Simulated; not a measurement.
# Si2PrPt2MgO2H2, r2SCAN: a self-consistent calculation at fixed positions

Program: an electronic-structure code (development build), plane waves with its own PAW datasets. The cell is a stack of two films. It was generated, and needn't be a real material.

## Input

Lengths are in Å, energies in eV and positions fractional. Keys for the starting density, mixing and convergence are left out.

```yaml
crystal:
  lattice:
    - [4.558469, 0.007122, 0.001473]
    - [0.005834, 3.681425, 0.009735]
    - [0.002806, 0.022634, 8.636484]
  atoms:
    - { symbol: Si, position: [0.176041, 0.596264, 0.232316] }
    - { symbol: Si, position: [0.664958, 0.122179, 0.537085] }
    - { symbol: Pr, position: [0.674146, 0.132008, 0.078542] }
    - { symbol: Pt, position: [0.669568, 0.63658, 0.38241] }
    - { symbol: Pt, position: [0.18698, 0.133982, 0.384661] }
    - { symbol: Mg, position: [0.306643, 0.154544, 0.703258] }
    - { symbol: O, position: [0.083472, 0.176319, 0.88068] }
    - { symbol: O, position: [0.523245, 0.687448, 0.800573] }
    - { symbol: H, position: [0.896333, 0.216315, 0.880402] }
    - { symbol: H, position: [0.730522, 0.62813, 0.80847] }
kpoints:
  mp_grid: { grid: [4, 5, 2], shift: [0.5, 0.5, 0.5] }
magnetization:
  spin_polarized: false
scf:
  occupations: { method: fermi_dirac }
  lower_state_search: "off"
hamiltonian:
  pseudopotentials: { kind: paw }
  xc: r2scan
basis:
  ecutwfc: 500
```

## Result

- Free energy: -36396.8284 eV per cell, -3639.6828 eV per atom (its zero depends on the PAW datasets)
- Energy extrapolated to zero smearing: -36396.6276 eV per cell
- Valence electrons: 81
- k-points at the start of the run: 20
- Spin: not polarised

Electrons near each atom are the smooth valence density's integral over a sphere (radii in Å: Si 1.40, Pr 1.40, Pt 1.40, Mg 1.40, O 0.95, H 0.66). The spheres may overlap, only waves up to 11 Å⁻¹ are summed, and the values aren't ionic charges.

| Atom | Electrons |
|---|---|
| Si 1 | 3.95 |
| Si 2 | 3.93 |
| Pr 3 | 10.40 |
| Pt 4 | 17.32 |
| Pt 5 | 17.33 |
| Mg 6 | 9.65 |
| O 7 | 5.99 |
| O 8 | 5.82 |
| H 9 | 1.42 |
| H 10 | 1.06 |

Long-wave Fourier components of the smooth valence density, as its integral over the cell times exp(-iG·r), in electrons:

| h k l | d, Å | Re | Im |
|---|---|---|---|
| 0 0 1 | 8.636 | -13.6 | -10.6 |
| 1 0 0 | 4.559 | -8.59 | -1.65 |
| 0 0 2 | 4.318 | -3.77 | 24.3 |
| 1 0 1 | 4.032 | 9.96 | 3.05 |
| 1 0 -1 | 4.030 | -6.28 | 8.42 |
| 0 1 0 | 3.681 | 9.09 | -11.7 |
| 0 1 1 | 3.393 | 5.79 | -0.49 |
| 0 1 -1 | 3.380 | -1.38 | -6.15 |
| 1 0 2 | 3.136 | 6.45 | 13.6 |
| 1 0 -2 | 3.134 | 0.89 | 4.44 |
| 0 0 3 | 2.879 | 9.66 | -23.9 |
| 1 1 0 | 2.868 | -11.9 | -23.6 |
| 1 -1 0 | 2.860 | 23.5 | -2.72 |
| 0 1 2 | 2.809 | -3.12 | -6.39 |

This state isn't known to be the ground state.
